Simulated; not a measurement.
# Mg2Ba2Sb2, LDA: a self-consistent calculation at fixed positions

Program: an electronic-structure code (development build), plane waves with its own PAW datasets. The cell is a known structure type with other elements put in, then strained and with its atoms displaced. It was generated, and needn't be a real material.

## Input

Lengths are in Å, energies in eV and positions fractional. Keys for the starting density, mixing and convergence are left out.

```yaml
crystal:
  lattice:
    - [4.925321, -0.020289, -0.07146]
    - [-0.020289, 4.735721, 0.027335]
    - [-0.121974, 0.046659, 8.161759]
  atoms:
    - { symbol: Mg, position: [0.034974, 0.046959, 0.004854] }
    - { symbol: Mg, position: [0.456103, 0.546675, 0.015995] }
    - { symbol: Ba, position: [0.501879, 0.036477, 0.647239] }
    - { symbol: Ba, position: [0.030542, 0.454265, 0.353323] }
    - { symbol: Sb, position: [0.508739, 0.044504, 0.217131] }
    - { symbol: Sb, position: [0.047724, 0.502464, 0.750324] }
kpoints:
  mp_grid: { grid: [4, 4, 3], shift: [0.5, 0.5, 0.0] }
magnetization:
  spin_polarized: false
scf:
  occupations: { method: fermi_dirac }
  lower_state_search: "off"
hamiltonian:
  pseudopotentials: { kind: paw }
  xc: lda
basis:
  ecutwfc: 420
```

## Result

- Free energy: -28037.6523 eV per cell, -4672.9420 eV per atom (its zero depends on the PAW datasets)
- Energy extrapolated to zero smearing: -28037.5612 eV per cell
- Valence electrons: 70
- k-points at the start of the run: 24
- Spin: not polarised

Electrons near each atom are the smooth valence density's integral over a sphere (radii in Å: Mg 1.40, Ba 1.40, Sb 1.40). The spheres may overlap, only waves up to 11 Å⁻¹ are summed, and the values aren't ionic charges.

| Atom | Electrons |
|---|---|
| Mg 1 | 8.88 |
| Mg 2 | 8.91 |
| Ba 3 | 7.41 |
| Ba 4 | 7.43 |
| Sb 5 | 13.24 |
| Sb 6 | 13.21 |

Long-wave Fourier components of the smooth valence density, as its integral over the cell times exp(-iG·r), in electrons:

| h k l | d, Å | Re | Im |
|---|---|---|---|
| 0 0 1 | 8.159 | 11.3 | -0.90 |
| 1 0 0 | 4.924 | -0.47 | -8.26 |
| 0 1 0 | 4.735 | -0.42 | -6.28 |
| 1 0 -1 | 4.271 | -4.89 | -16.9 |
| 1 0 1 | 4.162 | 0.68 | 10.3 |
| 0 1 1 | 4.116 | -1.11 | -11.8 |
| 0 0 2 | 4.079 | -8.39 | -6.49 |
| 0 1 -1 | 4.076 | 5.41 | 13.7 |
| 1 -1 0 | 3.427 | -13.2 | 6.22 |
| 1 1 0 | 3.399 | -12.9 | 3.08 |
| 1 -1 -1 | 3.192 | 17.9 | 4.63 |
| 1 0 -2 | 3.188 | -0.56 | -13.1 |
| 1 1 -1 | 3.151 | 17.0 | -2.31 |
| 1 -1 1 | 3.128 | 13.2 | 2.33 |

This state isn't known to be the ground state.
